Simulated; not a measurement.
# Lu2F6C3, PBEsol: a self-consistent calculation at fixed positions

Program: an electronic-structure code (development build), plane waves with its own PAW datasets. The cell is a known structure type with other elements put in, at an estimated volume. It was generated, and needn't be a real material.

## Input

Lengths are in Å, energies in eV and positions fractional. Keys for the starting density, mixing and convergence are left out.

```yaml
crystal:
  lattice:
    - [3.207676, 1.851956, 5.004561]
    - [-3.207676, 1.851956, 5.004561]
    - [0.0, -3.703901, 5.004561]
  atoms:
    - { symbol: Lu, position: [0.1716, 0.1716, 0.1716] }
    - { symbol: Lu, position: [0.8284, 0.8284, 0.8284] }
    - { symbol: F, position: [0.8193, 0.4075, 0.0093] }
    - { symbol: F, position: [0.0093, 0.8193, 0.4075] }
    - { symbol: F, position: [0.4075, 0.0093, 0.8193] }
    - { symbol: F, position: [0.9907, 0.5925, 0.1807] }
    - { symbol: F, position: [0.5925, 0.1807, 0.9907] }
    - { symbol: F, position: [0.1807, 0.9907, 0.5925] }
    - { symbol: C, position: [0.2975, 0.0, 0.7025] }
    - { symbol: C, position: [0.7025, 0.2975, 0.0] }
    - { symbol: C, position: [0.0, 0.7025, 0.2975] }
kpoints:
  mp_grid: { grid: [4, 4, 4], shift: [0.0, 0.0, 0.0] }
magnetization:
  spin_polarized: false
scf:
  occupations: { method: fermi_dirac }
  lower_state_search: "off"
hamiltonian:
  pseudopotentials: { kind: paw }
  xc: pbesol
basis:
  ecutwfc: 420
```

## Result

- Free energy: -34731.5138 eV per cell, -3157.4103 eV per atom (its zero depends on the PAW datasets)
- Energy extrapolated to zero smearing: -34731.2966 eV per cell
- Valence electrons: 104
- k-points at the start of the run: 13
- Spin: not polarised

Electrons near each atom are the smooth valence density's integral over a sphere (radii in Å: Lu 1.40, F 0.96, C 1.06). The spheres may overlap, only waves up to 11 Å⁻¹ are summed, and the values aren't ionic charges.

| Atom | Electrons |
|---|---|
| Lu 1 | 22.87 |
| Lu 2 | 22.87 |
| F 3 | 6.99 |
| F 4 | 6.99 |
| F 5 | 6.99 |
| F 6 | 6.99 |
| F 7 | 6.99 |
| F 8 | 6.99 |
| C 9 | 5.60 |
| C 10 | 5.60 |
| C 11 | 5.60 |

Long-wave Fourier components of the smooth valence density, as its integral over the cell times exp(-iG·r), in electrons:

| h k l | d, Å | Re | Im |
|---|---|---|---|
| 0 0 1 | 5.210 | 28.8 | 0.00 |
| 0 1 0 | 5.210 | 28.8 | 0.00 |
| 1 0 0 | 5.210 | 28.8 | 0.00 |
| 1 1 1 | 5.005 | -29.1 | 0.00 |
| 1 0 1 | 4.466 | -24.2 | 0.00 |
| 1 1 0 | 4.466 | -24.2 | 0.00 |
| 0 1 1 | 4.466 | -24.2 | 0.00 |
| 0 1 -1 | 3.208 | 18.3 | -27.9 |
| 1 0 -1 | 3.208 | 18.3 | 27.9 |
| 1 -1 0 | 3.208 | 18.3 | -27.9 |
| 1 1 2 | 3.110 | -9.19 | 0.00 |
| 1 2 1 | 3.110 | -9.19 | 0.00 |
| 2 1 1 | 3.110 | -9.19 | 0.00 |
| 1 1 -1 | 2.732 | -0.89 | 0.00 |

This state isn't known to be the ground state.
